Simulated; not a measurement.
# CuS, PBE +U: a self-consistent calculation at fixed positions

Program: an electronic-structure code (development build), plane waves with its own PAW datasets. The cell is a known structure type with other elements put in, at an estimated volume. It was generated, and needn't be a real material.

## Input

Lengths are in Å, energies in eV and positions fractional. Keys for the starting density, mixing and convergence are left out.

```yaml
crystal:
  lattice:
    - [0.0, 2.7036177, 2.7036177]
    - [2.7036177, 0.0, 2.7036177]
    - [2.7036177, 2.7036177, 0.0]
  atoms:
    - { symbol: Cu, position: [0.0, 0.0, 0.0], spin: 1.0 }
    - { symbol: S, position: [0.25, 0.25, 0.25] }
kpoints:
  mp_grid: { grid: [6, 6, 6], shift: [0.0, 0.0, 0.0] }
magnetization:
  spin_polarized: true
scf:
  occupations: { method: fermi_dirac, width: 0.0919 }
hamiltonian:
  pseudopotentials: { kind: paw }
  xc: pbe
  hubbard:
    projectors: all-electron-ortho-atomic
    sites: [{ species: Cu, l: d, u_eff: 3.34 }]
basis:
  ecutwfc: 420
```

## Result

- Free energy: -7526.9607 eV per cell, -3763.4804 eV per atom (its zero depends on the PAW datasets)
- Energy extrapolated to zero smearing: -7526.9326 eV per cell
- Valence electrons: 25
- k-points at the start of the run: 16
- Spin: collinear, with every site's spin moment under 0.01 μB

Electrons near each atom are the smooth valence density's integral over a sphere (radii in Å: Cu 1.40, S 1.32). The spheres may overlap, only waves up to 11 Å⁻¹ are summed, and the values aren't ionic charges.

| Atom | Electrons |
|---|---|
| Cu 1 | 18.60 |
| S 2 | 5.27 |

Eigenvalues of the Hubbard occupation matrices (spin up; spin down):

- Cu 1 3d: 0.95 0.95 0.95 0.99 0.99; 0.95 0.95 0.95 0.99 0.99

Long-wave Fourier components of the smooth valence density, as its integral over the cell times exp(-iG·r), in electrons:

| h k l | d, Å | Re | Im |
|---|---|---|---|
| 0 0 1 | 3.122 | 14.8 | -2.74 |
| 0 1 0 | 3.122 | 14.8 | -2.74 |
| 1 0 0 | 3.122 | 14.8 | -2.74 |
| 1 1 1 | 3.122 | 14.8 | 2.74 |
| 0 1 1 | 2.704 | 11.7 | 0.00 |
| 1 0 1 | 2.704 | 11.7 | 0.00 |
| 1 1 0 | 2.704 | 11.7 | 0.00 |
| 0 1 -1 | 1.912 | 11.6 | 0.00 |
| 1 0 -1 | 1.912 | 11.6 | 0.00 |
| 1 1 2 | 1.912 | 11.6 | 0.00 |
| 1 2 1 | 1.912 | 11.6 | 0.00 |
| 1 -1 0 | 1.912 | 11.6 | 0.00 |
| 2 1 1 | 1.912 | 11.6 | 0.00 |
| 0 1 2 | 1.630 | 9.44 | 0.14 |

This state isn't known to be the ground state.
